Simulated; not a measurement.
# La2Br2, LDA with spin-orbit coupling: a self-consistent calculation at fixed positions

Program: an electronic-structure code (development build), plane waves with its own PAW datasets. The cell is a known structure type with other elements put in, at an estimated volume. It was generated, and needn't be a real material.

## Input

Lengths are in Å, energies in eV and positions fractional. Keys for the starting density, mixing and convergence are left out.

```yaml
crystal:
  lattice:
    - [4.245376, 0.0, 0.0]
    - [-2.122688, 3.676607, 0.0]
    - [-2.122688, 1.225536, 9.518795]
  atoms:
    - { symbol: La, position: [0.22101, 0.77899, 0.66303] }
    - { symbol: La, position: [0.77899, 0.22101, 0.33697] }
    - { symbol: Br, position: [0.3843, 0.6157, 0.1529] }
    - { symbol: Br, position: [0.6157, 0.3843, 0.8471] }
kpoints:
  mp_grid: { grid: [5, 5, 2], shift: [0.5, 0.5, 0.0] }
magnetization:
  noncollinear: true
  spin_orbit: true
scf:
  occupations: { method: fermi_dirac }
hamiltonian:
  pseudopotentials: { kind: paw_fr }
  xc: lda
basis:
  ecutwfc: 420
```

## Result

- Free energy: -17555.4174 eV per cell, -4388.8544 eV per atom (its zero depends on the PAW datasets)
- Energy extrapolated to zero smearing: -17555.3090 eV per cell
- Valence electrons: 36
- k-points at the start of the run: 18
- Spin: spinor wavefunctions, with every site's spin moment under 0.01 μB

Electrons near each atom are the smooth valence density's integral over a sphere (radii in Å: La 1.40, Br 1.40). The spheres may overlap, only waves up to 11 Å⁻¹ are summed, and the values aren't ionic charges.

| Atom | Electrons |
|---|---|
| La 1 | 8.15 |
| La 2 | 8.15 |
| Br 3 | 6.10 |
| Br 4 | 6.10 |

Long-wave Fourier components of the smooth valence density, as its integral over the cell times exp(-iG·r), in electrons:

| h k l | d, Å | Re | Im |
|---|---|---|---|
| 0 0 1 | 9.519 | -2.82 | 0.00 |
| 0 0 2 | 4.759 | -9.58 | 0.00 |
| 0 1 0 | 3.647 | -3.87 | 0.00 |
| 1 0 0 | 3.647 | -3.87 | 0.00 |
| 1 -1 -1 | 3.647 | -3.87 | 0.00 |
| 0 1 1 | 3.561 | -8.59 | 0.00 |
| 1 0 -1 | 3.561 | -8.59 | 0.00 |
| 1 -1 0 | 3.561 | -8.59 | 0.00 |
| 0 1 -1 | 3.269 | 0.36 | 0.00 |
| 1 0 1 | 3.269 | 0.36 | 0.00 |
| 1 -1 -2 | 3.269 | 0.36 | 0.00 |
| 0 0 3 | 3.173 | 2.59 | 0.00 |
| 1 0 -2 | 3.091 | 11.9 | 0.00 |
| 1 -1 1 | 3.091 | 11.9 | 0.00 |

A later search on this cell and these settings reached a lower state, so the state above isn't the ground state.
